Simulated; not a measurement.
# ONCH3, a composed functional: a self-consistent calculation at fixed positions

Program: an electronic-structure code (development build), plane waves with its own PAW datasets. The system is an isolated atom, molecule or cluster in a periodic box.

## Input

Lengths are in Å, energies in eV and positions fractional. Keys for the starting density, mixing and convergence are left out.

```yaml
crystal:
  lattice:
    - [10.190701, 0.0, 0.0]
    - [0.0, 9.762078, 0.0]
    - [0.0, 0.0, 9.707115]
  atoms:
    - { symbol: O, position: [0.444728107, 0.415235896, 0.606003696] }
    - { symbol: "N", position: [0.511877363, 0.525092214, 0.554169978] }
    - { symbol: C, position: [0.580041379, 0.515387505, 0.443471679] }
    - { symbol: H, position: [0.375299735, 0.391777995, 0.542383351] }
    - { symbol: H, position: [0.590389693, 0.421447601, 0.393996304] }
    - { symbol: H, position: [0.624700265, 0.608222005, 0.40692047] }
kpoints:
  mp_grid: { grid: [1, 1, 1], shift: [0.0, 0.0, 0.0] }
magnetization:
  spin_polarized: false
scf:
  occupations: { method: fermi_dirac }
  lower_state_search: "off"
hamiltonian:
  pseudopotentials: { kind: paw }
  xc: { exchange: r2scan, correlation: pbesol }
basis:
  ecutwfc: 500
```

## Result

- Free energy: -1253.7405 eV per cell, -208.9568 eV per atom (its zero depends on the PAW datasets)
- Energy extrapolated to zero smearing: -1253.7405 eV per cell
- Valence electrons: 18
- k-points at the start of the run: 1
- Spin: not polarised

Electrons near each atom are the smooth valence density's integral over a sphere (radii in Å: O 0.95, N 1.02, C 1.06, H 0.66). The spheres may overlap, only waves up to 11 Å⁻¹ are summed, and the values aren't ionic charges.

| Atom | Electrons |
|---|---|
| O 1 | 6.02 |
| N 2 | 5.51 |
| C 3 | 4.84 |
| H 4 | 1.06 |
| H 5 | 0.94 |
| H 6 | 0.89 |

Long-wave Fourier components of the smooth valence density, as its integral over the cell times exp(-iG·r), in electrons:

| h k l | d, Å | Re | Im |
|---|---|---|---|
| 1 0 0 | 10.191 | -15.9 | 0.73 |
| 0 1 0 | 9.762 | -15.8 | -2.18 |
| 0 0 1 | 9.707 | -15.0 | 3.30 |
| 1 1 0 | 7.050 | 12.3 | 1.11 |
| 1 -1 0 | 7.050 | 15.7 | -2.83 |
| 1 0 1 | 7.029 | 15.7 | -4.10 |
| 1 0 -1 | 7.029 | 10.8 | 2.48 |
| 0 1 1 | 6.883 | 15.1 | -1.22 |
| 0 1 -1 | 6.883 | 11.4 | 4.30 |
| 1 1 1 | 5.704 | -14.1 | 1.69 |
| 1 1 -1 | 5.704 | -6.72 | -2.65 |
| 1 -1 1 | 5.704 | -13.6 | 5.64 |
| 1 -1 -1 | 5.704 | -12.6 | -1.08 |
| 2 0 0 | 5.095 | 10.7 | -0.74 |

This state isn't known to be the ground state.
